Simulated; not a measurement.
# H8Na2Ga2Ca, r2SCAN: a self-consistent calculation at fixed positions

Program: an electronic-structure code (development build), plane waves with its own PAW datasets. The cell is a crystal's, with a point defect. It was generated, and needn't be a real material.

## Input

Lengths are in Å, energies in eV and positions fractional. Keys for the starting density, mixing and convergence are left out.

```yaml
crystal:
  lattice:
    - [3.795451, 3.454881, 0.035749]
    - [3.955432, -3.628896, -0.034306]
    - [-0.001447, -0.076436, -7.724579]
  atoms:
    - { symbol: H, position: [0.172805, 0.205022, 0.74746] }
    - { symbol: H, position: [0.823377, 0.794738, 0.247053] }
    - { symbol: H, position: [0.193252, 0.16445, 0.25204] }
    - { symbol: H, position: [0.794674, 0.841723, 0.744168] }
    - { symbol: H, position: [0.710281, 0.314575, 0.559165] }
    - { symbol: H, position: [0.298989, 0.665531, 0.074394] }
    - { symbol: H, position: [0.327121, 0.683344, 0.42917] }
    - { symbol: H, position: [0.690673, 0.306059, 0.933317] }
    - { symbol: Na, position: [0.34379, 0.645241, 0.754843] }
    - { symbol: Na, position: [0.652059, 0.339709, 0.253963] }
    - { symbol: Ga, position: [0.850579, 0.169773, 0.756266] }
    - { symbol: Ga, position: [0.177576, 0.833733, 0.249051] }
    - { symbol: Ca, position: [0.290538, 0.144544, 0.982038] }
kpoints:
  mp_grid: { grid: [4, 4, 3], shift: [0.0, 0.0, 0.0] }
magnetization:
  spin_polarized: false
scf:
  occupations: { method: fermi_dirac }
  lower_state_search: "off"
hamiltonian:
  pseudopotentials: { kind: paw }
  xc: r2scan
basis:
  ecutwfc: 500
```

## Result

- Free energy: -12505.1879 eV per cell, -961.9375 eV per atom (its zero depends on the PAW datasets)
- Energy extrapolated to zero smearing: -12505.1251 eV per cell
- Valence electrons: 62
- k-points at the start of the run: 26
- Spin: not polarised

Electrons near each atom are the smooth valence density's integral over a sphere (radii in Å: H 0.66, Na 1.40, Ga 1.40, Ca 1.40). The spheres may overlap, only waves up to 11 Å⁻¹ are summed, and the values aren't ionic charges.

| Atom | Electrons |
|---|---|
| H 1 | 0.70 |
| H 2 | 0.60 |
| H 3 | 0.65 |
| H 4 | 0.60 |
| H 5 | 0.61 |
| H 6 | 0.63 |
| H 7 | 0.63 |
| H 8 | 0.65 |
| Na 9 | 8.20 |
| Na 10 | 8.17 |
| Ga 11 | 12.17 |
| Ga 12 | 12.17 |
| Ca 13 | 8.64 |

Long-wave Fourier components of the smooth valence density, as its integral over the cell times exp(-iG·r), in electrons:

| h k l | d, Å | Re | Im |
|---|---|---|---|
| 0 0 1 | 7.723 | 9.24 | 0.84 |
| 0 1 0 | 5.346 | 6.92 | -6.83 |
| 1 0 0 | 5.111 | 0.88 | -8.62 |
| 0 1 1 | 4.425 | 13.1 | -5.81 |
| 0 1 -1 | 4.367 | -3.97 | -5.50 |
| 1 0 -1 | 4.292 | 5.02 | -8.63 |
| 1 0 1 | 4.233 | -7.94 | -5.47 |
| 1 1 0 | 3.873 | 29.6 | -3.83 |
| 0 0 2 | 3.862 | -29.4 | 2.90 |
| 1 -1 0 | 3.539 | -9.62 | -3.87 |
| 1 1 -1 | 3.463 | -5.75 | -1.42 |
| 1 1 1 | 3.460 | -4.48 | -2.96 |
| 1 -1 -1 | 3.241 | 32.0 | -6.33 |
| 1 -1 1 | 3.193 | -24.7 | -2.11 |

This state isn't known to be the ground state.
